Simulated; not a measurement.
# Ti2Sr6S2, r2SCAN +U: a self-consistent calculation at fixed positions

Program: an electronic-structure code (development build), plane waves with its own PAW datasets. The cell is a known structure type with other elements put in, at an estimated volume. It was generated, and needn't be a real material.

## Input

Lengths are in Å, energies in eV and positions fractional. Keys for the starting density, mixing and convergence are left out.

```yaml
crystal:
  lattice:
    - [5.21670686, 5.21670686, 0.0]
    - [0.0, 5.21670686, 5.21670686]
    - [5.21670686, 0.0, 5.21670686]
  atoms:
    - { symbol: Ti, position: [0.25, 0.25, 0.25] }
    - { symbol: Ti, position: [0.75, 0.75, 0.75] }
    - { symbol: Sr, position: [0.25, 0.75, 0.25] }
    - { symbol: Sr, position: [0.75, 0.25, 0.75] }
    - { symbol: Sr, position: [0.25, 0.25, 0.75] }
    - { symbol: Sr, position: [0.75, 0.75, 0.25] }
    - { symbol: Sr, position: [0.25, 0.75, 0.75] }
    - { symbol: Sr, position: [0.75, 0.25, 0.25] }
    - { symbol: S, position: [0.0, 0.0, 0.0] }
    - { symbol: S, position: [0.5, 0.5, 0.5] }
kpoints:
  mp_grid: { grid: [3, 3, 3], shift: [0.0, 0.0, 0.0] }
magnetization:
  spin_polarized: true
scf:
  occupations: { method: gaussian, width: 0.2694 }
hamiltonian:
  pseudopotentials: { kind: paw }
  xc: r2scan
  hubbard:
    projectors: all-electron-ortho-atomic
    sites: [{ species: Ti, l: d, u: 2.94, j: 0.9 }]
basis:
  ecutwfc: 500
```

## Result

- Free energy: -28151.5386 eV per cell, -2815.1539 eV per atom (its zero depends on the PAW datasets)
- Energy extrapolated to zero smearing: -28151.4978 eV per cell
- Valence electrons: 96
- k-points at the start of the run: 14 (the crystal's symmetry wasn't imposed)
- Spin: collinear
- Total spin moment of the cell: about 0.0 μB

Electrons near each atom are the smooth valence density's integral over a sphere (radii in Å: Ti 1.40, Sr 1.40, S 1.32). The spheres may overlap, only waves up to 11 Å⁻¹ are summed, and the values aren't ionic charges. The spin moments are the program's own, from other spheres that don't overlap.

| Atom | Electrons | Spin moment, μB |
|---|---|---|
| Ti 1 | 10.60 | -2.64 |
| Ti 2 | 10.60 | 2.64 |
| Sr 3 | 8.21 | 0.00 |
| Sr 4 | 8.21 | 0.00 |
| Sr 5 | 8.21 | 0.00 |
| Sr 6 | 8.21 | 0.00 |
| Sr 7 | 8.21 | 0.00 |
| Sr 8 | 8.21 | 0.00 |
| S 9 | 5.82 | 0.00 |
| S 10 | 5.82 | 0.00 |

Long-wave Fourier components of the smooth valence density, as its integral over the cell times exp(-iG·r), in electrons:

| h k l | d, Å | Re | Im |
|---|---|---|---|
| 0 1 1 | 5.217 | 4.06 | 0.00 |
| 1 0 1 | 5.217 | 4.06 | 0.00 |
| 1 1 0 | 5.217 | 4.06 | 0.00 |
| 0 1 -1 | 3.689 | 12.7 | 0.00 |
| 1 0 -1 | 3.689 | 12.7 | 0.00 |
| 1 1 2 | 3.689 | 12.7 | 0.00 |
| 1 2 1 | 3.689 | 12.7 | 0.00 |
| 1 -1 0 | 3.689 | 12.7 | 0.00 |
| 2 1 1 | 3.689 | 12.7 | 0.00 |
| 0 0 2 | 3.012 | -36.9 | 0.00 |
| 0 2 0 | 3.012 | -36.9 | 0.00 |
| 2 0 0 | 3.012 | -36.9 | 0.00 |
| 2 2 2 | 3.012 | -36.9 | 0.00 |
| 0 2 2 | 2.608 | 40.5 | 0.00 |

A later search on this cell and these settings reached a state 1.8 meV per atom lower, so the state above isn't the ground state.
